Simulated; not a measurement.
# F6SnCu, r2SCAN +U: a self-consistent calculation at fixed positions

Program: an electronic-structure code (development build), plane waves with its own PAW datasets. The cell matches entry 8103869 of the Crystallography Open Database, at 1.001 times its volume per atom.

## Input

Lengths are in Å, energies in eV and positions fractional. Keys for the starting density, mixing and convergence are left out.

```yaml
crystal:
  lattice:
    - [5.50532814, 0.0, 0.0]
    - [-2.26522794, 4.57731569, 0.0]
    - [-0.2314979, -3.0705485, 4.27092612]
  atoms:
    - { symbol: F, position: [0.748, 0.118, 0.871] }
    - { symbol: F, position: [0.252, 0.882, 0.129] }
    - { symbol: F, position: [0.737, 0.876, 0.266] }
    - { symbol: F, position: [0.263, 0.124, 0.734] }
    - { symbol: Sn, position: [0.5, 0.0, 0.5] }
    - { symbol: Cu, position: [0.0, 0.0, 0.0] }
    - { symbol: F, position: [0.25, 0.497, 0.364] }
    - { symbol: F, position: [0.75, 0.503, 0.636] }
kpoints:
  mp_grid: { grid: [4, 5, 4], shift: [0.5, 0.5, 0.0] }
magnetization:
  spin_polarized: true
scf:
  occupations: { method: gaussian, width: 0.1364 }
hamiltonian:
  pseudopotentials: { kind: paw }
  xc: r2scan
  hubbard:
    projectors: all-electron-ortho-atomic
    sites: [{ species: Cu, l: d, u_eff: 2.27 }]
basis:
  ecutwfc: 500
```

## Result

- Free energy: -17529.7420 eV per cell, -2191.2178 eV per atom (its zero depends on the PAW datasets)
- Energy extrapolated to zero smearing: -17529.7420 eV per cell
- Valence electrons: 75
- k-points at the start of the run: 40
- Spin: collinear
- Total spin moment of the cell: about 1.0 μB

Electrons near each atom are the smooth valence density's integral over a sphere (radii in Å: F 0.96, Sn 1.40, Cu 1.40). The spheres may overlap, only waves up to 11 Å⁻¹ are summed, and the values aren't ionic charges. The spin moments are the program's own, from other spheres that don't overlap.

| Atom | Electrons | Spin moment, μB |
|---|---|---|
| F 1 | 6.78 | 0.03 |
| F 2 | 6.78 | 0.03 |
| F 3 | 6.78 | 0.00 |
| F 4 | 6.78 | 0.00 |
| Sn 5 | 12.95 | 0.00 |
| Cu 6 | 18.63 | 0.83 |
| F 7 | 6.78 | 0.04 |
| F 8 | 6.78 | 0.04 |

Eigenvalues of the Hubbard occupation matrices (spin up; spin down):

- Cu 6 3d: 0.99 0.99 0.99 0.99 0.99; 0.17 0.99 0.99 1.00 1.00

Long-wave Fourier components of the smooth valence density, as its integral over the cell times exp(-iG·r), in electrons:

| h k l | d, Å | Re | Im |
|---|---|---|---|
| 1 0 0 | 4.631 | 4.86 | 0.00 |
| 0 1 -1 | 4.317 | 5.07 | 0.00 |
| 0 0 1 | 4.271 | 5.28 | 0.00 |
| 1 -1 0 | 4.213 | 5.89 | 0.00 |
| 1 0 -1 | 3.876 | 30.9 | 0.00 |
| 0 1 0 | 3.716 | 30.1 | 0.00 |
| 1 -1 1 | 3.714 | 30.0 | 0.00 |
| 1 1 -1 | 2.794 | 18.1 | 0.00 |
| 2 -1 0 | 2.736 | 15.5 | 0.00 |
| 1 0 1 | 2.708 | 16.0 | 0.00 |
| 0 1 -2 | 2.630 | 9.01 | 0.00 |
| 1 -1 -1 | 2.583 | 5.03 | 0.00 |
| 1 -2 1 | 2.553 | 5.66 | 0.00 |
| 2 0 -1 | 2.414 | 8.25 | 0.00 |

This state isn't known to be the ground state.
